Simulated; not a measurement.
# Rb2S2, RPBE: a self-consistent calculation at fixed positions

Program: an electronic-structure code (development build), plane waves with its own PAW datasets. The cell is strained, with displaced atoms. It was generated, and needn't be a real material.

## Input

Lengths are in Å, energies in eV and positions fractional. Keys for the starting density, mixing and convergence are left out.

```yaml
crystal:
  lattice:
    - [-3.428746, 7.026519, 3.364144]
    - [3.475348, -0.036291, 3.483328]
    - [3.455083, 3.53444, -0.016025]
  atoms:
    - { symbol: Rb, position: [0.984497, 0.971457, 0.982375] }
    - { symbol: Rb, position: [0.464916, 0.502121, 0.994476] }
    - { symbol: S, position: [0.249909, 0.72416, 0.527633] }
    - { symbol: S, position: [0.790853, 0.27422, 0.499046] }
kpoints:
  mp_grid: { grid: [3, 4, 5], shift: [0.0, 0.0, 0.0] }
magnetization:
  spin_polarized: false
scf:
  occupations: { method: fermi_dirac, width: 0.014 }
  lower_state_search: "off"
hamiltonian:
  pseudopotentials: { kind: paw }
  xc: rpbe
basis:
  ecutwfc: 420
```

## Result

- Free energy: -8360.3159 eV per cell, -2090.0790 eV per atom (its zero depends on the PAW datasets)
- Energy extrapolated to zero smearing: -8360.3081 eV per cell
- Valence electrons: 30
- k-points at the start of the run: 31
- Spin: not polarised

Electrons near each atom are the smooth valence density's integral over a sphere (radii in Å: Rb 1.40, S 1.32). The spheres may overlap, only waves up to 11 Å⁻¹ are summed, and the values aren't ionic charges.

| Atom | Electrons |
|---|---|
| Rb 1 | 7.48 |
| Rb 2 | 7.46 |
| S 3 | 5.05 |
| S 4 | 5.03 |

Long-wave Fourier components of the smooth valence density, as the integral over the cell of the density times exp(-iG·r), in electrons:

| h k l | d, Å | Re | Im |
|---|---|---|---|
| 1 0 0 | 7.947 | 1.60 | -1.13 |
| 1 0 1 | 4.265 | -0.23 | -0.18 |
| 0 1 0 | 4.220 | -1.38 | 1.13 |
| 0 1 1 | 4.182 | 0.32 | 1.47 |
| 1 -1 0 | 4.065 | 3.36 | 1.90 |
| 0 0 1 | 4.033 | 3.47 | 1.47 |
| 1 1 1 | 4.010 | 3.17 | 5.03 |
| 2 0 0 | 3.974 | 3.28 | 5.34 |
| 2 0 1 | 3.532 | 15.5 | 1.56 |
| 1 1 0 | 3.461 | 15.8 | 1.57 |
| 1 -1 -1 | 3.453 | 16.1 | -0.29 |
| 2 -1 0 | 3.219 | -0.08 | -1.76 |
| 2 1 1 | 3.181 | -1.76 | 0.70 |
| 1 0 -1 | 3.168 | -1.14 | -0.82 |

This state isn't known to be the ground state.
